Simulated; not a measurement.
# ZnWO6La2, HSE06: a self-consistent calculation at fixed positions

Program: an electronic-structure code (development build), plane waves with its own PAW datasets. The cell is a known structure type with other elements put in, then strained and with its atoms displaced. It was generated, and needn't be a real material.

## Input

Lengths are in Å, energies in eV and positions fractional. Keys for the starting density, mixing and convergence are left out.

```yaml
crystal:
  lattice:
    - [-0.004901, 4.045477, 4.045649]
    - [4.041685, -0.003223, 4.043971]
    - [4.027703, 4.029817, 0.010759]
  atoms:
    - { symbol: Zn, position: [0.520704, 0.55861, 0.455134] }
    - { symbol: W, position: [0.015982, 0.948222, 0.018941] }
    - { symbol: O, position: [0.729453, 0.220611, 0.282883] }
    - { symbol: O, position: [0.294948, 0.72704, 0.248662] }
    - { symbol: O, position: [0.240386, 0.72886, 0.727835] }
    - { symbol: O, position: [0.711211, 0.279341, 0.723006] }
    - { symbol: O, position: [0.335159, 0.195142, 0.714019] }
    - { symbol: O, position: [0.775969, 0.670284, 0.217883] }
    - { symbol: La, position: [0.23993, 0.301415, 0.203856] }
    - { symbol: La, position: [0.727353, 0.720493, 0.809654] }
kpoints:
  mp_grid: { grid: [2, 2, 2], shift: [0, 0, 0] }
magnetization:
  spin_polarized: false
scf:
  occupations: { method: fermi_dirac, width: 0.0118 }
hamiltonian:
  pseudopotentials: { kind: paw }
  xc: hse06
basis:
  ecutwfc: 420
```

## Result

The hybrid ran on the mesh above. Its free energy and density were then corrected to a 4×4×4 mesh, by adding the change that a PBE run showed between the two meshes.

- Free energy: -29619.6056 eV per cell, -2961.9606 eV per atom (its zero depends on the PAW datasets)
- Valence electrons: 84
- k-points at the start of the run: 8
- Spin: not polarised

Electrons near each atom are the smooth valence density's integral over a sphere (radii in Å: Zn 1.40, W 1.40, O 0.95, La 1.40). The spheres may overlap, only waves up to 11 Å⁻¹ are summed, and the values aren't ionic charges.

| Atom | Electrons |
|---|---|
| Zn 1 | 14.00 |
| W 2 | 12.32 |
| O 3 | 5.63 |
| O 4 | 5.80 |
| O 5 | 5.75 |
| O 6 | 5.66 |
| O 7 | 5.60 |
| O 8 | 6.01 |
| La 9 | 8.07 |
| La 10 | 8.10 |

Long-wave Fourier components of the smooth valence density, as its integral over the cell times exp(-iG·r), in electrons:

| h k l | d, Å | Re | Im |
|---|---|---|---|
| 1 0 0 | 4.672 | -5.42 | 0.94 |
| 0 1 0 | 4.669 | -5.44 | 6.67 |
| 1 1 1 | 4.664 | -5.88 | 2.12 |
| 0 0 1 | 4.648 | 2.16 | -4.11 |
| 1 1 0 | 4.039 | 16.6 | -1.40 |
| 1 0 1 | 4.039 | 18.0 | -2.77 |
| 0 1 1 | 4.037 | 15.6 | 8.19 |
| 1 -1 0 | 2.862 | 10.5 | -5.15 |
| 2 1 1 | 2.861 | 14.2 | 0.88 |
| 1 2 1 | 2.859 | 14.4 | -10.9 |
| 1 0 -1 | 2.852 | 14.0 | 0.45 |
| 0 1 -1 | 2.852 | 9.92 | -1.51 |
| 1 1 2 | 2.849 | 12.7 | 1.49 |
| 2 0 1 | 2.440 | -0.84 | -0.52 |

This state isn't known to be the ground state.
